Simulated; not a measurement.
# Pb2Pd4Pr4, a composed functional: a self-consistent calculation at fixed positions

Program: an electronic-structure code (development build), plane waves with its own PAW datasets. The cell matches entry 1532872 of the Crystallography Open Database, at 0.980 times its volume per atom.

## Input

Lengths are in Å, energies in eV and positions fractional. Keys for the starting density, mixing and convergence are left out.

```yaml
crystal:
  lattice:
    - [7.823964, 0.0, 0.0]
    - [0.0, 7.823964, 0.0]
    - [0.0, 0.0, 3.810129]
  atoms:
    - { symbol: Pb, position: [0.0, 0.0, 0.0] }
    - { symbol: Pb, position: [0.5, 0.5, 0.0] }
    - { symbol: Pd, position: [0.377, 0.877, 0.0] }
    - { symbol: Pd, position: [0.123, 0.377, 0.0] }
    - { symbol: Pd, position: [0.623, 0.123, 0.0] }
    - { symbol: Pd, position: [0.877, 0.623, 0.0] }
    - { symbol: Pr, position: [0.1763, 0.6763, 0.5] }
    - { symbol: Pr, position: [0.3237, 0.1763, 0.5] }
    - { symbol: Pr, position: [0.8237, 0.3237, 0.5] }
    - { symbol: Pr, position: [0.6763, 0.8237, 0.5] }
kpoints:
  mp_grid: { grid: [3, 3, 5], shift: [0.0, 0.0, 0.5] }
magnetization:
  spin_polarized: false
scf:
  occupations: { method: gaussian, width: 0.0116 }
  lower_state_search: standard
hamiltonian:
  pseudopotentials: { kind: paw }
  xc: { exchange: r2scan, correlation: pbesol }
basis:
  ecutwfc: 500
```

## Result

- Free energy: -79684.9421 eV per cell, -7968.4942 eV per atom (its zero depends on the PAW datasets)
- Energy extrapolated to zero smearing: -79684.9409 eV per cell
- Valence electrons: 152
- k-points at the start of the run: 23 (the crystal's symmetry wasn't imposed)
- Spin: not polarised

Electrons near each atom are the smooth valence density's integral over a sphere (radii in Å: Pb 1.40, Pd 1.40, Pr 1.40). The spheres may overlap, only waves up to 11 Å⁻¹ are summed, and the values aren't ionic charges.

| Atom | Electrons |
|---|---|
| Pb 1 | 12.14 |
| Pb 2 | 12.14 |
| Pd 3 | 17.44 |
| Pd 4 | 17.44 |
| Pd 5 | 17.44 |
| Pd 6 | 17.44 |
| Pr 7 | 10.45 |
| Pr 8 | 10.45 |
| Pr 9 | 10.45 |
| Pr 10 | 10.45 |

Long-wave Fourier components of the smooth valence density, as its integral over the cell times exp(-iG·r), in electrons:

| h k l | d, Å | Re | Im |
|---|---|---|---|
| 1 1 0 | 5.532 | -17.3 | 0.00 |
| 1 -1 0 | 5.532 | -17.3 | 0.00 |
| 0 2 0 | 3.912 | 2.12 | 0.00 |
| 2 0 0 | 3.912 | 2.12 | 0.00 |
| 0 0 1 | 3.810 | 43.9 | 0.00 |
| 1 2 0 | 3.499 | 17.0 | 0.00 |
| 1 -2 0 | 3.499 | -17.0 | 0.00 |
| 2 1 0 | 3.499 | -17.0 | 0.00 |
| 2 -1 0 | 3.499 | 17.0 | 0.00 |
| 1 1 1 | 3.138 | -4.37 | 0.00 |
| 1 1 -1 | 3.138 | -4.35 | 0.00 |
| 1 -1 1 | 3.138 | -4.37 | 0.00 |
| 1 -1 -1 | 3.138 | -4.35 | 0.00 |
| 2 2 0 | 2.766 | 20.9 | 0.00 |

This state isn't known to be the ground state.
